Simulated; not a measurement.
# Ba2YO6Re, PBE: a self-consistent calculation at fixed positions

Program: an electronic-structure code (development build), plane waves with its own PAW datasets. The cell is strained, with displaced atoms. It was generated, and needn't be a real material.

## Input

Lengths are in Å, energies in eV and positions fractional. Keys for the starting density, mixing and convergence are left out.

```yaml
crystal:
  lattice:
    - [0.005405, 4.093575, 4.084822]
    - [4.076948, 0.010589, 4.079637]
    - [4.078134, 4.089577, 0.009403]
  atoms:
    - { symbol: Ba, position: [0.262801, 0.266576, 0.228913] }
    - { symbol: Ba, position: [0.776308, 0.751189, 0.730678] }
    - { symbol: "Y", position: [0.515396, 0.48756, 0.477516] }
    - { symbol: O, position: [0.75864, 0.250815, 0.221639] }
    - { symbol: O, position: [0.221, 0.732407, 0.290102] }
    - { symbol: O, position: [0.237184, 0.749914, 0.786922] }
    - { symbol: O, position: [0.750561, 0.2521, 0.763044] }
    - { symbol: O, position: [0.271795, 0.225581, 0.780721] }
    - { symbol: O, position: [0.763502, 0.78335, 0.232789] }
    - { symbol: Re, position: [0.988149, 0.998353, 0.009114] }
kpoints:
  mp_grid: { grid: [4, 4, 4], shift: [0.5, 0.0, 0.5] }
magnetization:
  spin_polarized: false
scf:
  occupations: { method: fermi_dirac }
  lower_state_search: "off"
hamiltonian:
  pseudopotentials: { kind: paw }
  xc: pbe
basis:
  ecutwfc: 420
```

## Result

- Free energy: -30030.2125 eV per cell, -3003.0212 eV per atom (its zero depends on the PAW datasets)
- Energy extrapolated to zero smearing: -30030.1211 eV per cell
- Valence electrons: 82
- k-points at the start of the run: 32
- Spin: not polarised

Electrons near each atom are the smooth valence density's integral over a sphere (radii in Å: Ba 1.40, Y 1.40, O 0.95, Re 1.40). The spheres may overlap, only waves up to 11 Å⁻¹ are summed, and the values aren't ionic charges.

| Atom | Electrons |
|---|---|
| Ba 1 | 7.44 |
| Ba 2 | 7.44 |
| Y 3 | 9.74 |
| O 4 | 5.84 |
| O 5 | 5.77 |
| O 6 | 5.74 |
| O 7 | 5.74 |
| O 8 | 5.73 |
| O 9 | 5.85 |
| Re 10 | 14.65 |

Long-wave Fourier components of the smooth valence density, as its integral over the cell times exp(-iG·r), in electrons:

| h k l | d, Å | Re | Im |
|---|---|---|---|
| 1 1 1 | 4.720 | 5.76 | -0.76 |
| 1 0 0 | 4.712 | 5.40 | 1.54 |
| 0 0 1 | 4.706 | 6.49 | -1.62 |
| 0 1 0 | 4.704 | 4.11 | -0.58 |
| 1 0 1 | 4.086 | 16.8 | -0.46 |
| 1 1 0 | 4.077 | 17.3 | 5.64 |
| 0 1 1 | 4.075 | 17.2 | -1.38 |
| 2 1 1 | 2.892 | 10.8 | 1.83 |
| 1 1 2 | 2.888 | 10.6 | 1.73 |
| 1 2 1 | 2.884 | 10.6 | 2.79 |
| 1 -1 0 | 2.883 | 10.1 | -2.04 |
| 0 1 -1 | 2.881 | 10.8 | -2.74 |
| 1 0 -1 | 2.881 | 9.97 | 0.70 |
| 2 1 2 | 2.467 | 2.72 | 0.03 |

This state isn't known to be the ground state.
